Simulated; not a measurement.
# O6W2, BLYP with spin-orbit coupling: a self-consistent calculation at fixed positions

Program: an electronic-structure code (development build), plane waves with its own PAW datasets. The cell is strained, with displaced atoms. It was generated, and needn't be a real material.

## Input

Lengths are in Å, energies in eV and positions fractional. Keys for the starting density, mixing and convergence are left out.

```yaml
crystal:
  lattice:
    - [5.60689834, -0.02862646, 0.12575722]
    - [-0.02862646, 5.61631012, 0.05019151]
    - [0.08473566, 0.03381921, 3.85930361]
  atoms:
    - { symbol: O, position: [0.25371559, 0.23283351, 0.49398356] }
    - { symbol: O, position: [0.7430096, 0.75579625, 0.55377043] }
    - { symbol: W, position: [0.25099374, 0.25596728, 0.90322991], spin: 1, spin_axis: [0.02195, 0.00876, 0.99972] }
    - { symbol: W, position: [0.76084287, 0.75756774, 0.08741604], spin: 1, spin_axis: [0.02195, 0.00876, 0.99972] }
    - { symbol: O, position: [0.01591665, 0.98249388, 0.9714869] }
    - { symbol: O, position: [0.48892137, 0.99659199, 0.98778281] }
    - { symbol: O, position: [0.51298646, 0.49640088, 0.98734793] }
    - { symbol: O, position: [0.03273852, 0.50952244, 0.97034676] }
kpoints:
  mp_grid: { grid: [3, 3, 5], shift: [0.5, 0.0, 0.5] }
magnetization:
  noncollinear: true
  spin_orbit: true
scf:
  occupations: { method: fermi_dirac, width: 0.1204 }
hamiltonian:
  pseudopotentials: { kind: paw_fr }
  xc: blyp
basis:
  ecutwfc: 420
```

## Result

- Free energy: -24285.3236 eV per cell, -3035.6654 eV per atom (its zero depends on the PAW datasets)
- Energy extrapolated to zero smearing: -24285.3189 eV per cell
- Valence electrons: 64
- k-points at the start of the run: 45
- Spin: spinor wavefunctions, with every site's spin moment under 0.01 μB

Electrons near each atom are the smooth valence density's integral over a sphere (radii in Å: O 0.95, W 1.40). The spheres may overlap, only waves up to 11 Å⁻¹ are summed, and the values aren't ionic charges.

| Atom | Electrons |
|---|---|
| O 1 | 6.03 |
| O 2 | 5.78 |
| W 3 | 13.73 |
| W 4 | 12.78 |
| O 5 | 5.71 |
| O 6 | 5.64 |
| O 7 | 5.65 |
| O 8 | 5.70 |

Long-wave Fourier components of the smooth valence density, as its integral over the cell times exp(-iG·r), in electrons:

| h k l | d, Å | Re | Im |
|---|---|---|---|
| 0 1 0 | 5.615 | 0.89 | 0.98 |
| 1 0 0 | 5.603 | 0.12 | -1.67 |
| 1 -1 0 | 3.988 | 28.0 | -1.25 |
| 1 1 0 | 3.945 | -27.7 | 1.61 |
| 0 0 1 | 3.856 | 25.1 | 4.60 |
| 1 0 1 | 3.244 | 7.40 | -0.29 |
| 0 1 1 | 3.206 | 5.86 | 0.81 |
| 0 1 -1 | 3.152 | -6.96 | 1.52 |
| 1 0 -1 | 3.112 | -6.19 | -1.46 |
| 1 1 1 | 2.820 | -2.36 | 0.15 |
| 0 2 0 | 2.808 | -4.50 | 1.38 |
| 2 0 0 | 2.801 | -4.97 | -1.86 |
| 1 -1 1 | 2.799 | 2.36 | 0.97 |
| 1 -1 -1 | 2.746 | 2.69 | -2.11 |

This state isn't known to be the ground state.
